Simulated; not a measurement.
# Sb2Mn2, HSE06: a self-consistent calculation at fixed positions

Program: an electronic-structure code (development build), plane waves with its own PAW datasets. The cell is strained, with displaced atoms. It was generated, and needn't be a real material.

## Input

Lengths are in Å, energies in eV and positions fractional. Keys for the starting density, mixing and convergence are left out.

```yaml
crystal:
  lattice:
    - [2.0125, 3.520619, 0.003187]
    - [-2.021618, 3.525883, -0.004645]
    - [0.011016, -0.001183, 5.683515]
  atoms:
    - { symbol: Sb, position: [0.326159, 0.322393, 0.263733] }
    - { symbol: Sb, position: [0.684444, 0.656148, 0.744679] }
    - { symbol: Mn, position: [0.978864, 0.024186, 0.99979], spin: 4.5 }
    - { symbol: Mn, position: [0.997251, 0.998408, 0.507454], spin: 4.5 }
kpoints:
  mp_grid: { grid: [3, 3, 2], shift: [0, 0, 0] }
magnetization:
  spin_polarized: true
scf:
  occupations: { method: fermi_dirac }
hamiltonian:
  pseudopotentials: { kind: paw }
  xc: hse06
basis:
  ecutwfc: 420
```

## Result

The hybrid ran on the mesh above. Its free energy and density were then corrected to a 5×5×3 mesh, by adding the change that a PBE run showed between the two meshes.

- Free energy: -20774.0922 eV per cell, -5193.5230 eV per atom (its zero depends on the PAW datasets)
- Valence electrons: 60
- k-points at the start of the run: 10
- Spin: collinear
- Total spin moment of the cell: about 8.1 μB

Electrons near each atom are the smooth valence density's integral over a sphere (radii in Å: Sb 1.40, Mn 1.40). The spheres may overlap, only waves up to 11 Å⁻¹ are summed, and the values aren't ionic charges. The spin moments are the program's own, from other spheres that don't overlap.

| Atom | Electrons | Spin moment, μB |
|---|---|---|
| Sb 1 | 13.29 | -0.19 |
| Sb 2 | 13.32 | -0.17 |
| Mn 3 | 14.22 | 3.99 |
| Mn 4 | 14.34 | 3.91 |

Long-wave Fourier components of the smooth valence density, as its integral over the cell times exp(-iG·r), in electrons:

| h k l | d, Å | Re | Im |
|---|---|---|---|
| 0 0 1 | 5.684 | -1.52 | 0.68 |
| 1 1 0 | 3.523 | 11.2 | -0.30 |
| 0 1 0 | 3.505 | 12.4 | -2.27 |
| 1 0 0 | 3.497 | 13.8 | 1.98 |
| 1 1 -1 | 2.995 | -13.9 | -1.83 |
| 1 1 1 | 2.994 | 15.2 | 0.13 |
| 0 1 -1 | 2.988 | 15.7 | -0.69 |
| 1 0 1 | 2.983 | -15.5 | 2.62 |
| 0 1 1 | 2.978 | -14.8 | -1.78 |
| 1 0 -1 | 2.974 | 16.3 | 0.58 |
| 0 0 2 | 2.842 | 2.93 | -0.01 |
| 1 1 -2 | 2.212 | 25.1 | 1.56 |
| 1 1 2 | 2.212 | 22.5 | -0.79 |
| 0 1 -2 | 2.211 | 21.4 | 0.19 |

This state isn't known to be the ground state.
